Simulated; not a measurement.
# NbIr3, r2SCAN: a self-consistent calculation at fixed positions

Program: an electronic-structure code (development build), plane waves with its own PAW datasets. The cell is strained, with displaced atoms. It was generated, and needn't be a real material.

## Input

Lengths are in Å, energies in eV and positions fractional. Keys for the starting density, mixing and convergence are left out.

```yaml
crystal:
  lattice:
    - [3.868029, -0.079528, 0.003243]
    - [-0.079528, 3.85785, -0.106253]
    - [0.003243, -0.106253, 3.815164]
  atoms:
    - { symbol: Nb, position: [0.985015, 0.971342, 0.964281] }
    - { symbol: Ir, position: [0.966356, 0.507852, 0.501863] }
    - { symbol: Ir, position: [0.496894, 0.981149, 0.423893] }
    - { symbol: Ir, position: [0.48251, 0.475646, 0.976106] }
kpoints:
  mp_grid: { grid: [5, 5, 5], shift: [0.5, 0.0, 0.0] }
magnetization:
  spin_polarized: false
scf:
  occupations: { method: methfessel_paxton, width: 0.0107 }
  lower_state_search: "off"
hamiltonian:
  pseudopotentials: { kind: paw }
  xc: r2scan
basis:
  ecutwfc: 500
```

## Result

- Free energy: -40411.5419 eV per cell, -10102.8855 eV per atom (its zero depends on the PAW datasets)
- Energy extrapolated to zero smearing: -40411.5419 eV per cell
- Valence electrons: 64
- k-points at the start of the run: 63
- Spin: not polarised

Electrons near each atom are the smooth valence density's integral over a sphere (radii in Å: Nb 1.40, Ir 1.40). The spheres may overlap, only waves up to 11 Å⁻¹ are summed, and the values aren't ionic charges.

| Atom | Electrons |
|---|---|
| Nb 1 | 11.78 |
| Ir 2 | 16.43 |
| Ir 3 | 16.43 |
| Ir 4 | 16.42 |

Long-wave Fourier components of the smooth valence density, as the integral over the cell of the density times exp(-iG·r), in electrons:

| h k l | d, Å | Re | Im |
|---|---|---|---|
| 1 0 0 | 3.866 | -3.85 | 1.79 |
| 0 1 0 | 3.851 | -3.69 | 1.73 |
| 0 0 1 | 3.811 | -2.60 | -1.72 |
| 0 1 -1 | 2.787 | -2.45 | 2.64 |
| 1 -1 0 | 2.786 | -2.71 | -2.42 |
| 1 0 -1 | 2.714 | -3.73 | -6.41 |
| 1 0 1 | 2.714 | -3.90 | 2.10 |
| 1 1 0 | 2.674 | -3.27 | 1.29 |
| 0 1 1 | 2.637 | -1.48 | -5.76 |
| 1 -1 1 | 2.293 | 25.3 | 5.81 |
| 1 1 -1 | 2.229 | 24.4 | -0.10 |
| 1 -1 -1 | 2.207 | 22.8 | -4.47 |
| 1 1 1 | 2.150 | 21.1 | 9.23 |
| 2 0 0 | 1.933 | 18.7 | 4.19 |

This state isn't known to be the ground state.
